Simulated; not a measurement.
# H2Rb, LDA: a self-consistent calculation at fixed positions

Program: an electronic-structure code (development build), plane waves with its own PAW datasets. The cell is a known structure type with other elements put in, then strained and with its atoms displaced. It was generated, and needn't be a real material.

## Input

Lengths are in Å, energies in eV and positions fractional. Keys for the starting density, mixing and convergence are left out.

```yaml
crystal:
  lattice:
    - [-0.00068, 3.000349, 3.001191]
    - [2.999524, -0.000561, 3.001071]
    - [2.999499, 3.000204, -0.000535]
  atoms:
    - { symbol: H, position: [0.259587, 0.223649, 0.27249] }
    - { symbol: H, position: [0.700745, 0.766697, 0.731616] }
    - { symbol: Rb, position: [0.987819, 0.971071, 0.002708] }
kpoints:
  mp_grid: { grid: [5, 5, 5], shift: [0.0, 0.0, 0.0] }
magnetization:
  spin_polarized: false
scf:
  occupations: { method: fermi_dirac, width: 0.0705 }
  lower_state_search: "off"
hamiltonian:
  pseudopotentials: { kind: paw }
  xc: lda
basis:
  ecutwfc: 420
```

## Result

- Free energy: -3199.9066 eV per cell, -1066.6355 eV per atom (its zero depends on the PAW datasets)
- Energy extrapolated to zero smearing: -3199.8802 eV per cell
- Valence electrons: 11
- k-points at the start of the run: 63
- Spin: not polarised

Electrons near each atom are the smooth valence density's integral over a sphere (radii in Å: H 0.66, Rb 1.40). The spheres may overlap, only waves up to 11 Å⁻¹ are summed, and the values aren't ionic charges.

| Atom | Electrons |
|---|---|
| H 1 | 0.53 |
| H 2 | 0.53 |
| Rb 3 | 7.51 |

Long-wave Fourier components of the smooth valence density, as its integral over the cell times exp(-iG·r), in electrons:

| h k l | d, Å | Re | Im |
|---|---|---|---|
| 1 0 0 | 3.465 | 4.63 | 0.34 |
| 0 1 0 | 3.465 | 5.09 | 0.90 |
| 0 0 1 | 3.465 | 4.74 | -0.08 |
| 1 1 1 | 3.464 | 5.09 | 1.22 |
| 1 1 0 | 3.001 | 2.64 | 0.85 |
| 1 0 1 | 3.001 | 2.83 | 0.10 |
| 0 1 1 | 3.000 | 2.70 | 0.65 |
| 0 1 -1 | 2.122 | 2.98 | 0.47 |
| 1 0 -1 | 2.122 | 3.04 | 0.32 |
| 2 1 1 | 2.122 | 2.86 | 0.90 |
| 1 -1 0 | 2.122 | 2.99 | -0.15 |
| 1 2 1 | 2.122 | 2.84 | 1.05 |
| 1 1 2 | 2.121 | 2.95 | 0.59 |
| 1 1 -1 | 1.810 | 1.30 | 0.36 |

This state isn't known to be the ground state.
